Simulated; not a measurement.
# HO6MgYb2, PBE +U: a self-consistent calculation at fixed positions

Program: an electronic-structure code (development build), plane waves with its own PAW datasets. The cell is a known structure type with other elements put in, then strained and with its atoms displaced. It was generated, and needn't be a real material.

## Input

Lengths are in Å, energies in eV and positions fractional. Keys for the starting density, mixing and convergence are left out.

```yaml
crystal:
  lattice:
    - [-0.132625, 5.087909, 0.03272]
    - [5.368991, -0.132625, 0.05259]
    - [2.580784, 2.454374, -3.494922]
  atoms:
    - { symbol: H, position: [0.002798, 0.959857, 0.088879] }
    - { symbol: O, position: [0.232828, 0.186634, 0.054997] }
    - { symbol: O, position: [0.247469, 0.809264, 0.029752] }
    - { symbol: O, position: [0.742207, 0.756696, 0.030183] }
    - { symbol: O, position: [0.738481, 0.221565, 0.02276] }
    - { symbol: Mg, position: [0.568358, 0.548669, 0.891278] }
    - { symbol: O, position: [0.270828, 0.255899, 0.5013] }
    - { symbol: O, position: [0.756753, 0.752812, 0.494489] }
    - { symbol: Yb, position: [0.750557, 0.227144, 0.562871] }
    - { symbol: Yb, position: [0.235538, 0.743853, 0.489074] }
kpoints:
  mp_grid: { grid: [4, 4, 5], shift: [0.5, 0.5, 0.5] }
magnetization:
  spin_polarized: true
scf:
  occupations: { method: fermi_dirac }
hamiltonian:
  pseudopotentials: { kind: paw }
  xc: pbe
  hubbard:
    projectors: all-electron-ortho-atomic
    sites: [{ species: Yb, l: f, u_eff: 2.02 }]
    double_counting: amf
basis:
  ecutwfc: 420
```

## Result

- Free energy: -32929.1232 eV per cell, -3292.9123 eV per atom (its zero depends on the PAW datasets)
- Energy extrapolated to zero smearing: -32929.0509 eV per cell
- Valence electrons: 95
- k-points at the start of the run: 40
- Spin: collinear
- Total spin moment of the cell: about 5.0 μB

Electrons near each atom are the smooth valence density's integral over a sphere (radii in Å: H 0.66, O 0.95, Mg 1.40, Yb 1.40). The spheres may overlap, only waves up to 11 Å⁻¹ are summed, and the values aren't ionic charges. The spin moments are the program's own, from other spheres that don't overlap.

| Atom | Electrons | Spin moment, μB |
|---|---|---|
| H 1 | 0.49 | -0.01 |
| O 2 | 5.58 | 0.47 |
| O 3 | 5.64 | 0.37 |
| O 4 | 5.55 | 0.58 |
| O 5 | 5.60 | 0.46 |
| Mg 6 | 12.42 | 0.01 |
| O 7 | 5.46 | 0.79 |
| O 8 | 6.01 | 0.18 |
| Yb 9 | 21.91 | 0.82 |
| Yb 10 | 22.02 | 0.84 |

Long-wave Fourier components of the smooth valence density, as its integral over the cell times exp(-iG·r), in electrons:

| h k l | d, Å | Re | Im |
|---|---|---|---|
| 0 1 0 | 4.317 | -0.11 | 3.03 |
| 0 1 1 | 4.231 | 4.68 | -4.74 |
| 1 0 0 | 4.155 | -5.39 | 3.67 |
| 1 0 1 | 4.101 | -18.0 | -1.03 |
| 1 -1 0 | 3.787 | -17.8 | -2.36 |
| 1 1 1 | 3.599 | -17.4 | -2.51 |
| 0 0 1 | 3.537 | -18.5 | 5.87 |
| 0 2 1 | 2.681 | 31.3 | 2.48 |
| 1 -1 1 | 2.591 | 24.6 | -4.79 |
| 1 -1 -1 | 2.579 | 26.4 | -1.78 |
| 1 1 0 | 2.553 | 26.5 | -1.89 |
| 2 0 1 | 2.541 | 26.5 | -3.23 |
| 1 1 2 | 2.493 | 22.4 | -1.24 |
| 1 -2 0 | 2.301 | -10.5 | -2.44 |

This state isn't known to be the ground state.
